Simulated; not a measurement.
# Yb2Zn2Sn2, PBE: a self-consistent calculation at fixed positions

Program: an electronic-structure code (development build), plane waves with its own PAW datasets. The cell is strained, with displaced atoms. It was generated, and needn't be a real material.

## Input

Lengths are in Å, energies in eV and positions fractional. Keys for the starting density, mixing and convergence are left out.

```yaml
crystal:
  lattice:
    - [2.295939, 4.019887, 0.002175]
    - [-2.321106, 4.034417, -0.006555]
    - [0.014038, -0.004066, 7.532516]
  atoms:
    - { symbol: Yb, position: [0.94208, 0.074142, 0.246684] }
    - { symbol: Yb, position: [0.000769, 0.982708, 0.764656] }
    - { symbol: Zn, position: [0.320881, 0.300194, 0.070419] }
    - { symbol: Zn, position: [0.683871, 0.644128, 0.537806] }
    - { symbol: Sn, position: [0.325836, 0.313917, 0.494201] }
    - { symbol: Sn, position: [0.694805, 0.618744, 0.975083] }
kpoints:
  mp_grid: { grid: [5, 5, 3], shift: [0.0, 0.5, 0.0] }
magnetization:
  spin_polarized: true
scf:
  occupations: { method: fermi_dirac, width: 0.0451 }
hamiltonian:
  pseudopotentials: { kind: paw }
  xc: pbe
basis:
  ecutwfc: 420
```

## Result

- Free energy: -46279.0230 eV per cell, -7713.1705 eV per atom (its zero depends on the PAW datasets)
- Energy extrapolated to zero smearing: -46279.0155 eV per cell
- Valence electrons: 100
- k-points at the start of the run: 38
- Spin: collinear, with every site's spin moment under 0.01 μB

Electrons near each atom are the smooth valence density's integral over a sphere (radii in Å: Yb 1.40, Zn 1.40, Sn 1.40). The spheres may overlap, only waves up to 11 Å⁻¹ are summed, and the values aren't ionic charges.

| Atom | Electrons |
|---|---|
| Yb 1 | 22.09 |
| Yb 2 | 22.05 |
| Zn 3 | 11.30 |
| Zn 4 | 11.28 |
| Sn 5 | 12.39 |
| Sn 6 | 12.39 |

Long-wave Fourier components of the smooth valence density, as its integral over the cell times exp(-iG·r), in electrons:

| h k l | d, Å | Re | Im |
|---|---|---|---|
| 0 0 1 | 7.532 | 1.61 | -0.74 |
| 1 1 0 | 4.027 | 15.8 | -3.40 |
| 0 1 0 | 4.016 | 15.4 | -10.6 |
| 1 0 0 | 3.995 | 20.5 | 7.33 |
| 0 0 2 | 3.766 | -3.35 | -5.31 |
| 1 1 -1 | 3.553 | 0.04 | -3.39 |
| 1 1 1 | 3.550 | 5.14 | -0.55 |
| 0 1 -1 | 3.550 | 18.6 | -0.73 |
| 0 1 1 | 3.538 | -15.0 | 0.60 |
| 1 0 1 | 3.533 | 2.44 | 3.04 |
| 1 0 -1 | 3.525 | 3.90 | -0.18 |
| 0 1 -2 | 2.752 | -38.6 | -0.47 |
| 1 1 -2 | 2.752 | -47.7 | -10.8 |
| 1 1 2 | 2.749 | -42.8 | 3.52 |

This state isn't known to be the ground state.
